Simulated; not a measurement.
# Br4Se4, ωPBEh: a self-consistent calculation at fixed positions

Program: an electronic-structure code (development build), plane waves with its own PAW datasets. The cell is a known structure type with other elements put in, then strained and with its atoms displaced. It was generated, and needn't be a real material.

## Input

Lengths are in Å, energies in eV and positions fractional. Keys for the starting density, mixing and convergence are left out.

```yaml
crystal:
  lattice:
    - [-13.266254, -0.353292, -0.077705]
    - [-0.07378, -3.330688, 2.736709]
    - [0.103992, 3.314618, 2.715912]
  atoms:
    - { symbol: Br, position: [0.83936, 0.945565, 0.045234] }
    - { symbol: Br, position: [0.15964, 0.053281, 0.94532] }
    - { symbol: Br, position: [0.66072, 0.440041, 0.558959] }
    - { symbol: Br, position: [0.340164, 0.559073, 0.442418] }
    - { symbol: Se, position: [0.951871, 0.184889, 0.406127] }
    - { symbol: Se, position: [0.04452, 0.399871, 0.190841] }
    - { symbol: Se, position: [0.546734, 0.689409, 0.906785] }
    - { symbol: Se, position: [0.450369, 0.91542, 0.677342] }
kpoints:
  mp_grid: { grid: [1, 3, 3], shift: [0, 0, 0] }
magnetization:
  spin_polarized: false
scf:
  occupations: { method: fermi_dirac }
hamiltonian:
  pseudopotentials: { kind: paw }
  xc: wpbeh
basis:
  ecutwfc: 420
```

## Result

The hybrid ran on the mesh above. Its free energy and density were then corrected to a 2×4×4 mesh, by adding the change that a PBE run showed between the two meshes.

- Free energy: -33016.0990 eV per cell, -4127.0124 eV per atom (its zero depends on the PAW datasets)
- Valence electrons: 92
- k-points at the start of the run: 5
- Spin: not polarised

Electrons near each atom are the smooth valence density's integral over a sphere (radii in Å: Br 1.40, Se 1.40). The spheres may overlap, only waves up to 11 Å⁻¹ are summed, and the values aren't ionic charges.

| Atom | Electrons |
|---|---|
| Br 1 | 6.18 |
| Br 2 | 6.15 |
| Br 3 | 6.13 |
| Br 4 | 6.19 |
| Se 5 | 15.69 |
| Se 6 | 15.67 |
| Se 7 | 15.67 |
| Se 8 | 15.72 |

Long-wave Fourier components of the smooth valence density, as its integral over the cell times exp(-iG·r), in electrons:

| h k l | d, Å | Re | Im |
|---|---|---|---|
| 1 0 0 | 13.251 | 0.12 | 0.11 |
| 2 0 0 | 6.626 | 38.1 | 0.95 |
| 3 0 0 | 4.417 | 0.71 | -0.03 |
| 0 1 0 | 4.227 | 1.11 | -0.89 |
| 0 0 1 | 4.200 | -0.79 | -0.19 |
| 1 1 0 | 4.056 | -2.17 | -35.8 |
| 1 0 -1 | 4.054 | -1.79 | 35.7 |
| 1 -1 0 | 3.998 | -2.66 | 34.8 |
| 1 0 1 | 3.955 | -2.00 | -34.4 |
| 2 0 -1 | 3.618 | -0.28 | -15.6 |
| 2 1 0 | 3.604 | 0.80 | 15.2 |
| 2 -1 0 | 3.524 | -0.17 | 16.7 |
| 2 0 1 | 3.481 | -0.93 | -16.8 |
| 0 1 -1 | 3.319 | 18.3 | -0.12 |

This state isn't known to be the ground state.
